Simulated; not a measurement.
# Sr2SbMnO6, PBE +U: a self-consistent calculation at fixed positions

Program: an electronic-structure code (development build), plane waves with its own PAW datasets. The cell is strained, with displaced atoms. It was generated, and needn't be a real material.

## Input

Lengths are in Å, energies in eV and positions fractional. Keys for the starting density, mixing and convergence are left out.

```yaml
crystal:
  lattice:
    - [-0.007856, 5.650643, 0.005868]
    - [5.699855, -0.007856, -0.020791]
    - [2.861123, 2.817125, -4.098156]
  atoms:
    - { symbol: Sr, position: [0.256568, 0.777464, 0.48979] }
    - { symbol: Sr, position: [0.762664, 0.237538, 0.493135] }
    - { symbol: Sb, position: [0.995152, 0.982745, 0.010375] }
    - { symbol: Mn, position: [0.505482, 0.493797, 0.026488], spin: 4.5 }
    - { symbol: O, position: [0.774693, 0.769387, 0.461382] }
    - { symbol: O, position: [0.235973, 0.243967, 0.522866] }
    - { symbol: O, position: [0.26724, 0.238532, 0.975946] }
    - { symbol: O, position: [0.241006, 0.785085, 0.945406] }
    - { symbol: O, position: [0.7781, 0.791122, 0.953433] }
    - { symbol: O, position: [0.785299, 0.246571, 0.947976] }
kpoints:
  mp_grid: { grid: [4, 4, 5], shift: [0.0, 0.0, 0.0] }
magnetization:
  spin_polarized: true
scf:
  occupations: { method: tetrahedron }
hamiltonian:
  pseudopotentials: { kind: paw }
  xc: pbe
  hubbard:
    projectors: all-electron-ortho-atomic
    sites:
      - { species: Mn, l: d, u_eff: 3.82 }
      - { species: O, l: p, u_eff: 0.0 }
    v: [{ species: [Mn, O], l: [d, p], v: 0.59, r_cut: 2.419 }]
basis:
  ecutwfc: 420
```

## Result

- Free energy: -20879.6377 eV per cell, -2087.9638 eV per atom (its zero depends on the PAW datasets)
- Valence electrons: 86
- k-points at the start of the run: 42
- Spin: collinear
- Total spin moment of the cell: about 4.0 μB

Electrons near each atom are the smooth valence density's integral over a sphere (radii in Å: Sr 1.40, Sb 1.40, Mn 1.40, O 0.95). The spheres may overlap, only waves up to 11 Å⁻¹ are summed, and the values aren't ionic charges. The spin moments are the program's own, from other spheres that don't overlap.

| Atom | Electrons | Spin moment, μB |
|---|---|---|
| Sr 1 | 8.01 | 0.00 |
| Sr 2 | 8.01 | 0.00 |
| Sb 3 | 14.80 | 0.00 |
| Mn 4 | 14.19 | 3.64 |
| O 5 | 5.77 | -0.01 |
| O 6 | 5.71 | -0.06 |
| O 7 | 5.69 | -0.08 |
| O 8 | 5.82 | -0.01 |
| O 9 | 5.79 | -0.04 |
| O 10 | 5.73 | -0.03 |

Long-wave Fourier components of the smooth valence density, as the integral over the cell of the density times exp(-iG·r), in electrons:

| h k l | d, Å | Re | Im |
|---|---|---|---|
| 0 1 1 | 4.693 | 0.98 | 2.43 |
| 0 1 0 | 4.661 | 4.64 | 0.31 |
| 1 0 0 | 4.654 | 2.46 | 0.50 |
| 1 0 1 | 4.645 | 0.76 | 2.41 |
| 0 0 1 | 4.091 | 19.7 | 1.94 |
| 1 -1 0 | 4.018 | 20.7 | -2.12 |
| 1 1 1 | 4.007 | 20.3 | 1.02 |
| 1 -1 -1 | 2.876 | 18.7 | 0.97 |
| 1 1 2 | 2.868 | 17.1 | -1.11 |
| 1 1 0 | 2.857 | 18.5 | 1.41 |
| 1 -1 1 | 2.857 | 18.3 | -5.24 |
| 0 2 1 | 2.850 | 18.4 | -1.74 |
| 2 0 1 | 2.825 | 18.2 | -3.97 |
| 0 1 2 | 2.467 | -2.00 | 2.93 |

This state isn't known to be the ground state.
